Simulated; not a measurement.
# Au2Bi4S8K2, a composed functional: a self-consistent calculation at fixed positions

Program: an electronic-structure code (development build), plane waves with its own PAW datasets. The cell is a known structure type with other elements put in, at an estimated volume. It was generated, and needn't be a real material.

## Input

Lengths are in Å, energies in eV and positions fractional. Keys for the starting density, mixing and convergence are left out.

```yaml
crystal:
  lattice:
    - [4.086953, 0.0, 0.0]
    - [2.043476, -6.986982, 0.0]
    - [0.0, 0.0, -14.470206]
  atoms:
    - { symbol: Au, position: [0.1484, 0.7032, 0.5202] }
    - { symbol: Au, position: [0.8516, 0.2968, 0.0202] }
    - { symbol: Bi, position: [0.38567, 0.22866, 0.82351] }
    - { symbol: Bi, position: [0.61433, 0.77134, 0.32351] }
    - { symbol: S, position: [0.2556, 0.4888, 0.368] }
    - { symbol: S, position: [0.7444, 0.5112, 0.868] }
    - { symbol: S, position: [0.2681, 0.4638, 0.637] }
    - { symbol: S, position: [0.7319, 0.5362, 0.137] }
    - { symbol: Bi, position: [0.65449, 0.69102, 0.70689] }
    - { symbol: Bi, position: [0.34551, 0.30898, 0.20689] }
    - { symbol: S, position: [0.0168, 0.9664, 0.7745] }
    - { symbol: S, position: [0.9832, 0.0336, 0.2745] }
    - { symbol: K, position: [0.1122, 0.7756, 0.9955] }
    - { symbol: K, position: [0.8878, 0.2244, 0.4955] }
    - { symbol: S, position: [0.4318, 0.1364, 0.0001] }
    - { symbol: S, position: [0.5682, 0.8636, 0.5001] }
kpoints:
  mp_grid: { grid: [5, 3, 2], shift: [0.0, 0.5, 0.5] }
magnetization:
  spin_polarized: false
scf:
  occupations: { method: cold, width: 0.0477 }
  lower_state_search: "off"
hamiltonian:
  pseudopotentials: { kind: paw }
  xc: { exchange: { pbe: 0.48, rpw86: 0.52 }, correlation: pbe }
basis:
  ecutwfc: 420
```

## Result

- Free energy: -86522.2683 eV per cell, -5407.6418 eV per atom (its zero depends on the PAW datasets)
- Energy extrapolated to zero smearing: -86522.2683 eV per cell
- Valence electrons: 164
- k-points at the start of the run: 8
- Spin: not polarised

Electrons near each atom are the smooth valence density's integral over a sphere (radii in Å: Au 1.40, Bi 1.40, S 1.32, K 1.40). The spheres may overlap, only waves up to 11 Å⁻¹ are summed, and the values aren't ionic charges.

| Atom | Electrons |
|---|---|
| Au 1 | 18.08 |
| Au 2 | 18.08 |
| Bi 3 | 12.61 |
| Bi 4 | 12.61 |
| S 5 | 5.30 |
| S 6 | 5.30 |
| S 7 | 5.36 |
| S 8 | 5.36 |
| Bi 9 | 12.63 |
| Bi 10 | 12.63 |
| S 11 | 5.24 |
| S 12 | 5.24 |
| K 13 | 7.82 |
| K 14 | 7.82 |
| S 15 | 5.52 |
| S 16 | 5.52 |

Long-wave Fourier components of the smooth valence density, as its integral over the cell times exp(-iG·r), in electrons:

| h k l | d, Å | Re | Im |
|---|---|---|---|
| 0 0 2 | 7.235 | 9.14 | 2.83 |
| 0 1 0 | 6.987 | -16.8 | 0.00 |
| 0 1 1 | 6.292 | -5.69 | -39.6 |
| 0 1 -1 | 6.292 | 5.69 | -39.6 |
| 0 1 2 | 5.026 | -1.75 | 11.5 |
| 0 1 -2 | 5.026 | -1.75 | -11.5 |
| 0 1 3 | 3.969 | -0.17 | 11.3 |
| 0 1 -3 | 3.969 | 0.17 | 11.3 |
| 1 0 0 | 3.923 | -0.13 | 0.00 |
| 1 1 0 | 3.923 | -0.13 | 0.00 |
| 1 1 1 | 3.786 | 0.02 | -10.9 |
| 1 1 -1 | 3.786 | -0.02 | -10.9 |
| 1 0 1 | 3.786 | -0.02 | 10.9 |
| 1 0 -1 | 3.786 | 0.02 | 10.9 |

This state isn't known to be the ground state.
